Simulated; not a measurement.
# Bi3Tl, BLYP: a self-consistent calculation at fixed positions

Program: an electronic-structure code (development build), plane waves with its own PAW datasets. The cell is a known structure type with other elements put in, at an estimated volume. It was generated, and needn't be a real material.

## Input

Lengths are in Å, energies in eV and positions fractional. Keys for the starting density, mixing and convergence are left out.

```yaml
crystal:
  lattice:
    - [5.062185, 0.0, 0.0]
    - [0.0, 5.062185, 0.0]
    - [0.0, 0.0, 5.062185]
  atoms:
    - { symbol: Bi, position: [0.0, 0.5, 0.5] }
    - { symbol: Bi, position: [0.5, 0.0, 0.5] }
    - { symbol: Bi, position: [0.5, 0.5, 0.0] }
    - { symbol: Tl, position: [0.0, 0.0, 0.0] }
kpoints:
  mp_grid: { grid: [4, 4, 4], shift: [0.0, 0.0, 0.0] }
magnetization:
  spin_polarized: false
scf:
  occupations: { method: fermi_dirac }
  lower_state_search: "off"
hamiltonian:
  pseudopotentials: { kind: paw }
  xc: blyp
basis:
  ecutwfc: 420
```

## Result

- Free energy: -48747.2356 eV per cell, -12186.8089 eV per atom (its zero depends on the PAW datasets)
- Energy extrapolated to zero smearing: -48747.1629 eV per cell
- Valence electrons: 58
- k-points at the start of the run: 10
- Spin: not polarised

Electrons near each atom are the smooth valence density's integral over a sphere (radii in Å: Bi 1.40, Tl 1.40). The spheres may overlap, only waves up to 11 Å⁻¹ are summed, and the values aren't ionic charges.

| Atom | Electrons |
|---|---|
| Bi 1 | 12.76 |
| Bi 2 | 12.76 |
| Bi 3 | 12.76 |
| Tl 4 | 11.25 |

Long-wave Fourier components of the smooth valence density, as its integral over the cell times exp(-iG·r), in electrons:

| h k l | d, Å | Re | Im |
|---|---|---|---|
| 0 0 1 | 5.062 | -1.49 | 0.00 |
| 0 1 0 | 5.062 | -1.49 | 0.00 |
| 1 0 0 | 5.062 | -1.49 | 0.00 |
| 0 1 1 | 3.579 | -1.18 | 0.00 |
| 0 1 -1 | 3.579 | -1.18 | 0.00 |
| 1 0 1 | 3.579 | -1.18 | 0.00 |
| 1 0 -1 | 3.579 | -1.18 | 0.00 |
| 1 1 0 | 3.579 | -1.18 | 0.00 |
| 1 -1 0 | 3.579 | -1.18 | 0.00 |
| 1 1 1 | 2.923 | 29.7 | 0.00 |
| 1 1 -1 | 2.923 | 29.7 | 0.00 |
| 1 -1 1 | 2.923 | 29.7 | 0.00 |
| 1 -1 -1 | 2.923 | 29.7 | 0.00 |
| 0 0 2 | 2.531 | 24.7 | 0.00 |

This state isn't known to be the ground state.
